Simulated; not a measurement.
# Bi2K2F12, r2SCAN: a self-consistent calculation at fixed positions

Program: an electronic-structure code (development build), plane waves with its own PAW datasets. The cell is strained, with displaced atoms. It was generated, and needn't be a real material.

## Input

Lengths are in Å, energies in eV and positions fractional. Keys for the starting density, mixing and convergence are left out.

```yaml
crystal:
  lattice:
    - [5.25955, 0.094422, -0.004732]
    - [0.094422, 5.368591, 0.017906]
    - [-0.009079, 0.034359, 10.25375]
  atoms:
    - { symbol: Bi, position: [0.018085, 0.008295, 0.263505] }
    - { symbol: Bi, position: [0.989541, 0.970871, 0.756434] }
    - { symbol: K, position: [0.504752, 0.568395, 0.984968] }
    - { symbol: K, position: [0.472896, 0.503944, 0.491152] }
    - { symbol: F, position: [0.248579, 0.686566, 0.248355] }
    - { symbol: F, position: [0.731062, 0.719112, 0.763547] }
    - { symbol: F, position: [0.743344, 0.317891, 0.257532] }
    - { symbol: F, position: [0.319582, 0.269599, 0.736868] }
    - { symbol: F, position: [0.320679, 0.154346, 0.083285] }
    - { symbol: F, position: [0.123034, 0.703513, 0.91031] }
    - { symbol: F, position: [0.755879, 0.847779, 0.098116] }
    - { symbol: F, position: [0.863067, 0.266101, 0.911823] }
    - { symbol: F, position: [0.727347, 0.120368, 0.607791] }
    - { symbol: F, position: [0.900031, 0.729342, 0.362762] }
    - { symbol: F, position: [0.265642, 0.88808, 0.602447] }
    - { symbol: F, position: [0.094595, 0.307099, 0.377819] }
kpoints:
  mp_grid: { grid: [4, 4, 2], shift: [0.0, 0.5, 0.5] }
magnetization:
  spin_polarized: false
scf:
  occupations: { method: fermi_dirac }
  lower_state_search: "off"
hamiltonian:
  pseudopotentials: { kind: paw }
  xc: r2scan
basis:
  ecutwfc: 500
```

## Result

- Free energy: -37620.1403 eV per cell, -2351.2588 eV per atom (its zero depends on the PAW datasets)
- Energy extrapolated to zero smearing: -37620.1044 eV per cell
- Valence electrons: 132
- k-points at the start of the run: 16
- Spin: not polarised

Electrons near each atom are the smooth valence density's integral over a sphere (radii in Å: Bi 1.40, K 1.40, F 0.96). The spheres may overlap, only waves up to 11 Å⁻¹ are summed, and the values aren't ionic charges.

| Atom | Electrons |
|---|---|
| Bi 1 | 12.76 |
| Bi 2 | 12.57 |
| K 3 | 7.92 |
| K 4 | 7.81 |
| F 5 | 6.66 |
| F 6 | 6.72 |
| F 7 | 6.63 |
| F 8 | 6.56 |
| F 9 | 6.53 |
| F 10 | 6.63 |
| F 11 | 6.60 |
| F 12 | 6.57 |
| F 13 | 6.63 |
| F 14 | 6.74 |
| F 15 | 6.64 |
| F 16 | 6.68 |

Long-wave Fourier components of the smooth valence density, as its integral over the cell times exp(-iG·r), in electrons:

| h k l | d, Å | Re | Im |
|---|---|---|---|
| 0 0 1 | 10.254 | 2.27 | -1.37 |
| 0 1 0 | 5.366 | 13.2 | 4.32 |
| 1 0 0 | 5.257 | 20.2 | 0.18 |
| 0 0 2 | 5.127 | -20.5 | 5.45 |
| 0 1 1 | 4.768 | -2.30 | 9.56 |
| 0 1 -1 | 4.741 | -0.02 | -1.65 |
| 1 0 -1 | 4.682 | 0.47 | 9.10 |
| 1 0 1 | 4.674 | -2.71 | -3.13 |
| 1 1 0 | 3.824 | 24.1 | 5.03 |
| 0 1 2 | 3.719 | -20.5 | -20.2 |
| 0 1 -2 | 3.694 | -16.5 | 19.1 |
| 1 -1 0 | 3.690 | 23.5 | -2.12 |
| 1 0 -2 | 3.674 | -23.0 | -23.8 |
| 1 0 2 | 3.667 | -26.5 | 19.0 |

This state isn't known to be the ground state.
